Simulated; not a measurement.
# Pr2Co2SiC, PBE: a self-consistent calculation at fixed positions

Program: an electronic-structure code (development build), plane waves with its own PAW datasets. The cell matches entry 4338730 of the Crystallography Open Database, at 1.026 times its volume per atom.

## Input

Lengths are in Å, energies in eV and positions fractional. Keys for the starting density, mixing and convergence are left out.

```yaml
crystal:
  lattice:
    - [-2.018869, 3.079876, 4.533843]
    - [4.037738, 0.0, 0.0]
    - [2.018869, 3.079876, -4.533843]
  atoms:
    - { symbol: Pr, position: [0.30991, 0.80991, 0.69009] }
    - { symbol: Pr, position: [0.69009, 0.19009, 0.30991] }
    - { symbol: Co, position: [0.7956, 0.5, 0.7956] }
    - { symbol: Co, position: [0.2044, 0.5, 0.2044] }
    - { symbol: Si, position: [0.0, 0.0, 0.0] }
    - { symbol: C, position: [0.5, 0.5, 0.5] }
kpoints:
  mp_grid: { grid: [4, 5, 4], shift: [0.5, 0.5, 0.5] }
magnetization:
  spin_polarized: false
scf:
  occupations: { method: fermi_dirac }
  lower_state_search: "off"
hamiltonian:
  pseudopotentials: { kind: paw }
  xc: pbe
basis:
  ecutwfc: 420
```

## Result

- Free energy: -25009.8241 eV per cell, -4168.3040 eV per atom (its zero depends on the PAW datasets)
- Energy extrapolated to zero smearing: -25009.3437 eV per cell
- Valence electrons: 68
- k-points at the start of the run: 26
- Spin: not polarised

Electrons near each atom are the smooth valence density's integral over a sphere (radii in Å: Pr 1.40, Co 1.39, Si 1.40, C 1.06). The spheres may overlap, only waves up to 11 Å⁻¹ are summed, and the values aren't ionic charges.

| Atom | Electrons |
|---|---|
| Pr 1 | 10.40 |
| Pr 2 | 10.40 |
| Co 3 | 17.14 |
| Co 4 | 17.14 |
| Si 5 | 3.41 |
| C 6 | 3.88 |

Long-wave Fourier components of the smooth valence density, as its integral over the cell times exp(-iG·r), in electrons:

| h k l | d, Å | Re | Im |
|---|---|---|---|
| 0 0 1 | 5.095 | 0.97 | 0.00 |
| 1 0 0 | 5.095 | 0.97 | 0.00 |
| 1 0 -1 | 4.534 | 22.6 | 0.00 |
| 0 1 0 | 3.689 | -23.5 | 0.00 |
| 1 -1 -1 | 3.689 | -23.5 | 0.00 |
| 0 1 1 | 3.377 | -16.5 | 0.00 |
| 1 -1 0 | 3.377 | -16.5 | 0.00 |
| 1 0 1 | 3.080 | -6.27 | 0.00 |
| 1 0 -2 | 2.713 | 14.0 | 0.00 |
| 2 0 -1 | 2.713 | 14.0 | 0.00 |
| 0 1 -1 | 2.708 | 3.09 | 0.00 |
| 1 1 0 | 2.708 | 3.09 | 0.00 |
| 1 -1 -2 | 2.708 | 3.09 | 0.00 |
| 2 -1 -1 | 2.708 | 3.09 | 0.00 |

This state isn't known to be the ground state.
